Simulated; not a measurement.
# Na2O2Cu, HSE06: a self-consistent calculation at fixed positions

Program: an electronic-structure code (development build), plane waves with its own PAW datasets. The cell is a known structure type with other elements put in, at an estimated volume. It was generated, and needn't be a real material.

## Input

Lengths are in Å, energies in eV and positions fractional. Keys for the starting density, mixing and convergence are left out.

```yaml
crystal:
  lattice:
    - [0.0, 3.13645451, 0.0]
    - [4.01064227, 0.0, 0.0]
    - [2.00532064, 1.56822726, -5.14773827]
  atoms:
    - { symbol: Na, position: [0.7187, 0.7187, 0.5626] }
    - { symbol: Na, position: [0.2813, 0.2813, 0.4374] }
    - { symbol: O, position: [0.6427, 0.1427, 0.7146] }
    - { symbol: O, position: [0.3573, 0.8573, 0.2854] }
    - { symbol: Cu, position: [0.0, 0.0, 0.0], spin: 1.0 }
kpoints:
  mp_grid: { grid: [4, 3, 2], shift: [0, 0, 0] }
magnetization:
  spin_polarized: true
scf:
  occupations: { method: methfessel_paxton, width: 0.0311 }
hamiltonian:
  pseudopotentials: { kind: paw }
  xc: hse06
basis:
  ecutwfc: 420
```

## Result

The hybrid ran on the mesh above. Its free energy and density were then corrected to a 6×5×4 mesh, by adding the change that a PBE run showed between the two meshes.

- Free energy: -10731.0070 eV per cell, -2146.2014 eV per atom (its zero depends on the PAW datasets)
- Valence electrons: 49
- k-points at the start of the run: 14
- Spin: collinear
- Total spin moment of the cell: about 1.0 μB

Electrons near each atom are the smooth valence density's integral over a sphere (radii in Å: Na 1.40, O 0.95, Cu 1.40). The spheres may overlap, only waves up to 11 Å⁻¹ are summed, and the values aren't ionic charges. The spin moments are the program's own, from other spheres that don't overlap.

| Atom | Electrons | Spin moment, μB |
|---|---|---|
| Na 1 | 8.87 | 0.00 |
| Na 2 | 8.87 | 0.00 |
| O 3 | 5.67 | 0.19 |
| O 4 | 5.67 | 0.19 |
| Cu 5 | 18.20 | 0.67 |

Long-wave Fourier components of the smooth valence density, as its integral over the cell times exp(-iG·r), in electrons:

| h k l | d, Å | Re | Im |
|---|---|---|---|
| 0 0 1 | 5.148 | -0.10 | 0.00 |
| 0 1 0 | 3.737 | 19.4 | 0.00 |
| 0 1 1 | 3.737 | 19.4 | 0.00 |
| 1 0 0 | 3.000 | 6.02 | 0.00 |
| 1 0 1 | 3.000 | 6.02 | 0.00 |
| 0 1 2 | 2.607 | 13.1 | 0.00 |
| 0 1 -1 | 2.607 | 13.1 | 0.00 |
| 0 0 2 | 2.574 | 14.9 | 0.00 |
| 1 1 1 | 2.471 | 17.6 | 0.00 |
| 1 -1 0 | 2.471 | 17.6 | 0.00 |
| 1 0 2 | 2.315 | 25.8 | 0.00 |
| 1 0 -1 | 2.315 | 25.8 | 0.00 |
| 1 1 0 | 2.227 | 3.26 | 0.00 |
| 1 1 2 | 2.227 | 3.26 | 0.00 |

This state isn't known to be the ground state.
